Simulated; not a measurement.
# Ce3BCl3, r2SCAN with spin-orbit coupling: a self-consistent calculation at fixed positions

Program: an electronic-structure code (development build), plane waves with its own PAW datasets. The cell is a known structure type with other elements put in, then strained and with its atoms displaced. It was generated, and needn't be a real material.

## Input

Lengths are in Å, energies in eV and positions fractional. Keys for the starting density, mixing and convergence are left out.

```yaml
crystal:
  lattice:
    - [5.68523, 0.006512, 0.020445]
    - [0.006512, 5.725925, -0.039148]
    - [0.020445, -0.039148, 5.708968]
  atoms:
    - { symbol: Ce, position: [0.500427, 0.489955, 0.002253] }
    - { symbol: Ce, position: [0.958526, 0.53064, 0.507106] }
    - { symbol: Ce, position: [0.505534, 0.964679, 0.492546] }
    - { symbol: B, position: [0.505262, 0.473784, 0.506676] }
    - { symbol: Cl, position: [0.525768, 0.016015, 0.979204] }
    - { symbol: Cl, position: [0.977052, 0.531629, 0.006342] }
    - { symbol: Cl, position: [0.957283, 0.007982, 0.490959] }
kpoints:
  mp_grid: { grid: [3, 3, 3], shift: [0.5, 0.5, 0.0] }
magnetization:
  noncollinear: true
  spin_orbit: true
scf:
  occupations: { method: cold, width: 0.0282 }
hamiltonian:
  pseudopotentials: { kind: paw_fr }
  xc: r2scan
basis:
  ecutwfc: 500
```

## Result

- Free energy: -23140.7493 eV per cell, -3305.8213 eV per atom (its zero depends on the PAW datasets)
- Energy extrapolated to zero smearing: -23140.7484 eV per cell
- Valence electrons: 60
- k-points at the start of the run: 14
- Spin: spinor wavefunctions, with every site's spin moment under 0.01 μB

Electrons near each atom are the smooth valence density's integral over a sphere (radii in Å: Ce 1.40, B 1.15, Cl 1.28). The spheres may overlap, only waves up to 11 Å⁻¹ are summed, and the values aren't ionic charges.

| Atom | Electrons |
|---|---|
| Ce 1 | 9.31 |
| Ce 2 | 9.33 |
| Ce 3 | 9.34 |
| B 4 | 2.46 |
| Cl 5 | 6.32 |
| Cl 6 | 6.32 |
| Cl 7 | 6.35 |

Long-wave Fourier components of the smooth valence density, as its integral over the cell times exp(-iG·r), in electrons:

| h k l | d, Å | Re | Im |
|---|---|---|---|
| 0 1 0 | 5.726 | -5.78 | 3.00 |
| 0 0 1 | 5.708 | -5.88 | 0.16 |
| 1 0 0 | 5.685 | -6.31 | 6.09 |
| 0 1 -1 | 4.071 | -9.39 | -2.17 |
| 1 0 1 | 4.043 | -8.89 | -2.35 |
| 1 1 0 | 4.039 | -9.13 | 1.53 |
| 1 -1 0 | 4.029 | -8.33 | -1.93 |
| 0 1 1 | 4.015 | -9.04 | -2.24 |
| 1 0 -1 | 4.014 | -8.70 | -1.39 |
| 1 -1 1 | 3.315 | 2.29 | -2.00 |
| 1 1 -1 | 3.304 | 2.65 | 2.36 |
| 1 1 1 | 3.290 | 2.41 | 1.21 |
| 1 -1 -1 | 3.269 | 1.90 | -0.85 |
| 0 2 0 | 2.863 | 22.5 | -1.28 |

A later search on this cell and these settings reached a state 156 meV per atom lower, so the state above isn't the ground state. An open f shell has many self-consistent states, and a run often ends in a higher one.
